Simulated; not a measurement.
# Be3Sn2K2, a composed functional: a self-consistent calculation at fixed positions

Program: an electronic-structure code (development build), plane waves with its own PAW datasets. The cell is a known structure type with other elements put in, at an estimated volume. It was generated, and needn't be a real material.

## Input

Lengths are in Å, energies in eV and positions fractional. Keys for the starting density, mixing and convergence are left out.

```yaml
crystal:
  lattice:
    - [2.981663, 1.721465, 4.745689]
    - [-2.981663, 1.721465, 4.745689]
    - [0.0, -3.442929, 4.745689]
  atoms:
    - { symbol: Be, position: [0.0, 0.0, 0.5] }
    - { symbol: Be, position: [0.5, 0.0, 0.0] }
    - { symbol: Be, position: [0.0, 0.5, 0.0] }
    - { symbol: Sn, position: [0.24013, 0.24013, 0.24013] }
    - { symbol: Sn, position: [0.75987, 0.75987, 0.75987] }
    - { symbol: K, position: [0.0, 0.0, 0.0] }
    - { symbol: K, position: [0.5, 0.5, 0.5] }
kpoints:
  mp_grid: { grid: [4, 4, 4], shift: [0.5, 0.5, 0.5] }
magnetization:
  spin_polarized: false
scf:
  occupations: { method: fermi_dirac }
  lower_state_search: "off"
hamiltonian:
  pseudopotentials: { kind: paw }
  xc:
    exchange: { pbe: { weight: 1.0, kappa: 1.05, mu: 0.1949 } }
    correlation: pbe
basis:
  ecutwfc: 420
```

## Result

- Free energy: -15348.8456 eV per cell, -2192.6922 eV per atom (its zero depends on the PAW datasets)
- Energy extrapolated to zero smearing: -15348.8442 eV per cell
- Valence electrons: 52
- k-points at the start of the run: 10
- Spin: not polarised

Electrons near each atom are the smooth valence density's integral over a sphere (radii in Å: Be 1.31, Sn 1.40, K 1.40). The spheres may overlap, only waves up to 11 Å⁻¹ are summed, and the values aren't ionic charges.

| Atom | Electrons |
|---|---|
| Be 1 | 2.51 |
| Be 2 | 2.51 |
| Be 3 | 2.51 |
| Sn 4 | 12.96 |
| Sn 5 | 12.96 |
| K 6 | 7.95 |
| K 7 | 7.93 |

Long-wave Fourier components of the smooth valence density, as its integral over the cell times exp(-iG·r), in electrons:

| h k l | d, Å | Re | Im |
|---|---|---|---|
| 0 1 0 | 4.855 | 2.69 | 0.00 |
| 1 0 0 | 4.855 | 2.69 | 0.00 |
| 0 0 1 | 4.855 | 2.69 | 0.00 |
| 1 1 1 | 4.746 | -7.84 | 0.00 |
| 0 1 1 | 4.180 | -9.00 | 0.00 |
| 1 0 1 | 4.180 | -9.00 | 0.00 |
| 1 1 0 | 4.180 | -9.00 | 0.00 |
| 1 -1 0 | 2.982 | 25.8 | 0.00 |
| 0 1 -1 | 2.982 | 25.8 | 0.00 |
| 1 0 -1 | 2.982 | 25.8 | 0.00 |
| 1 2 1 | 2.931 | 24.9 | 0.00 |
| 2 1 1 | 2.931 | 24.9 | 0.00 |
| 1 1 2 | 2.931 | 24.9 | 0.00 |
| 0 2 1 | 2.525 | -2.39 | 0.00 |

This state isn't known to be the ground state.
